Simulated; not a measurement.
# Ti3Pd5, r2SCAN: a self-consistent calculation at fixed positions

Program: an electronic-structure code (development build), plane waves with its own PAW datasets. The cell is a slab in vacuum. It was generated, and needn't be a real material.

## Input

Lengths are in Å, energies in eV and positions fractional. Keys for the starting density, mixing and convergence are left out.

```yaml
crystal:
  lattice:
    - [11.52346, 0.0, 0.0]
    - [0.913056, 4.32268, 0.0]
    - [0.0, 0.0, 18.98251086]
  atoms:
    - { symbol: Ti, position: [0.149672, 0.778083, 0.50856691] }
    - { symbol: Ti, position: [0.906962, 0.893276, 0.53854898] }
    - { symbol: Pd, position: [0.258371, 0.19479, 0.48667887] }
    - { symbol: Pd, position: [0.796972, 0.447451, 0.55221941] }
    - { symbol: Pd, position: [0.016632, 0.353066, 0.51776364] }
    - { symbol: Pd, position: [0.387484, 0.649628, 0.46951667] }
    - { symbol: Pd, position: [0.620565, 0.512869, 0.4477806] }
    - { symbol: Ti, position: [0.501882, 0.114019, 0.45528071] }
kpoints:
  mp_grid: { grid: [2, 4, 1], shift: [0.0, 0.0, 0.0] }
magnetization:
  spin_polarized: false
scf:
  occupations: { method: fermi_dirac }
  lower_state_search: "off"
hamiltonian:
  pseudopotentials: { kind: paw }
  xc: r2scan
efield:
  axis: 3
  dipole_correction: true
  amplitude: -0.172
basis:
  ecutwfc: 500
```

## Result

- Free energy: -42433.5268 eV per cell, -5304.1909 eV per atom (its zero depends on the PAW datasets)
- Energy extrapolated to zero smearing: -42433.3185 eV per cell
- Valence electrons: 126
- k-points at the start of the run: 6
- Spin: not polarised

Electrons near each atom are the smooth valence density's integral over a sphere (radii in Å: Ti 1.40, Pd 1.40). The spheres may overlap, only waves up to 11 Å⁻¹ are summed, and the values aren't ionic charges.

| Atom | Electrons |
|---|---|
| Ti 1 | 10.72 |
| Ti 2 | 10.76 |
| Pd 3 | 17.36 |
| Pd 4 | 17.28 |
| Pd 5 | 17.40 |
| Pd 6 | 17.37 |
| Pd 7 | 17.22 |
| Ti 8 | 10.69 |

Long-wave Fourier components of the smooth valence density, as its integral over the cell times exp(-iG·r), in electrons:

| h k l | d, Å | Re | Im |
|---|---|---|---|
| 0 0 1 | 18.983 | -121 | -2.66 |
| 1 0 0 | 11.275 | 0.49 | -4.79 |
| 1 0 1 | 9.694 | -6.99 | 21.9 |
| 1 0 -1 | 9.694 | 4.70 | -9.68 |
| 0 0 2 | 9.491 | 107 | 4.96 |
| 1 0 2 | 7.261 | 13.9 | -39.1 |
| 1 0 -2 | 7.261 | -7.99 | 19.6 |
| 0 0 3 | 6.327 | -87.6 | -6.63 |
| 2 0 0 | 5.637 | 1.00 | 6.54 |
| 1 0 3 | 5.518 | -20.2 | 53.8 |
| 1 0 -3 | 5.518 | 9.20 | -24.3 |
| 2 0 1 | 5.404 | -7.12 | -10.1 |
| 2 0 -1 | 5.404 | 5.06 | -2.51 |
| 2 0 2 | 4.847 | 12.1 | 12.4 |

This state isn't known to be the ground state.
